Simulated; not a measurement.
# Pt4As8, a composed functional: a self-consistent calculation at fixed positions

Program: an electronic-structure code (development build), plane waves with its own PAW datasets. The cell matches entry 5910039 of the Crystallography Open Database, at 0.972 times its volume per atom.

## Input

Lengths are in Å, energies in eV and positions fractional. Keys for the starting density, mixing and convergence are left out.

```yaml
crystal:
  lattice:
    - [5.89425286, 0.0, 0.0]
    - [0.0, 5.89425286, 0.0]
    - [0.0, 0.0, 5.89425286]
  atoms:
    - { symbol: Pt, position: [0.0, 0.0, 0.0] }
    - { symbol: Pt, position: [0.5, 0.0, 0.5] }
    - { symbol: Pt, position: [0.5, 0.5, 0.0] }
    - { symbol: Pt, position: [0.0, 0.5, 0.5] }
    - { symbol: As, position: [0.39, 0.39, 0.39] }
    - { symbol: As, position: [0.11, 0.61, 0.89] }
    - { symbol: As, position: [0.89, 0.11, 0.61] }
    - { symbol: As, position: [0.61, 0.89, 0.11] }
    - { symbol: As, position: [0.61, 0.61, 0.61] }
    - { symbol: As, position: [0.89, 0.39, 0.11] }
    - { symbol: As, position: [0.11, 0.89, 0.39] }
    - { symbol: As, position: [0.39, 0.11, 0.89] }
kpoints:
  mp_grid: { grid: [3, 3, 3], shift: [0.5, 0.5, 0.5] }
magnetization:
  spin_polarized: false
scf:
  occupations: { method: fermi_dirac }
  lower_state_search: "off"
hamiltonian:
  pseudopotentials: { kind: paw }
  xc: { exchange: { rpbe: 0.41, b88: 0.59 }, correlation: pbesol }
basis:
  ecutwfc: 420
```

## Result

- Free energy: -89244.2965 eV per cell, -7437.0247 eV per atom (its zero depends on the PAW datasets)
- Energy extrapolated to zero smearing: -89244.2931 eV per cell
- Valence electrons: 192
- k-points at the start of the run: 4
- Spin: not polarised

Electrons near each atom are the smooth valence density's integral over a sphere (radii in Å: Pt 1.40, As 1.40). The spheres may overlap, only waves up to 11 Å⁻¹ are summed, and the values aren't ionic charges.

| Atom | Electrons |
|---|---|
| Pt 1 | 17.33 |
| Pt 2 | 17.33 |
| Pt 3 | 17.33 |
| Pt 4 | 17.33 |
| As 5 | 14.47 |
| As 6 | 14.47 |
| As 7 | 14.47 |
| As 8 | 14.47 |
| As 9 | 14.47 |
| As 10 | 14.47 |
| As 11 | 14.47 |
| As 12 | 14.47 |

Long-wave Fourier components of the smooth valence density, as its integral over the cell times exp(-iG·r), in electrons:

| h k l | d, Å | Re | Im |
|---|---|---|---|
| 1 1 1 | 3.403 | 8.55 | 0.00 |
| 1 1 -1 | 3.403 | 8.55 | 0.00 |
| 1 -1 1 | 3.403 | 8.55 | 0.00 |
| 1 -1 -1 | 3.403 | 8.55 | 0.00 |
| 0 0 2 | 2.947 | 57.6 | 0.00 |
| 0 2 0 | 2.947 | 57.6 | 0.00 |
| 2 0 0 | 2.947 | 57.6 | 0.00 |
| 0 2 1 | 2.636 | 45.9 | 0.00 |
| 0 2 -1 | 2.636 | -45.9 | 0.00 |
| 1 0 2 | 2.636 | 45.9 | 0.00 |
| 1 0 -2 | 2.636 | -45.9 | 0.00 |
| 2 1 0 | 2.636 | 45.9 | 0.00 |
| 2 -1 0 | 2.636 | -45.9 | 0.00 |
| 1 1 2 | 2.406 | -32.9 | 0.00 |

This state isn't known to be the ground state.
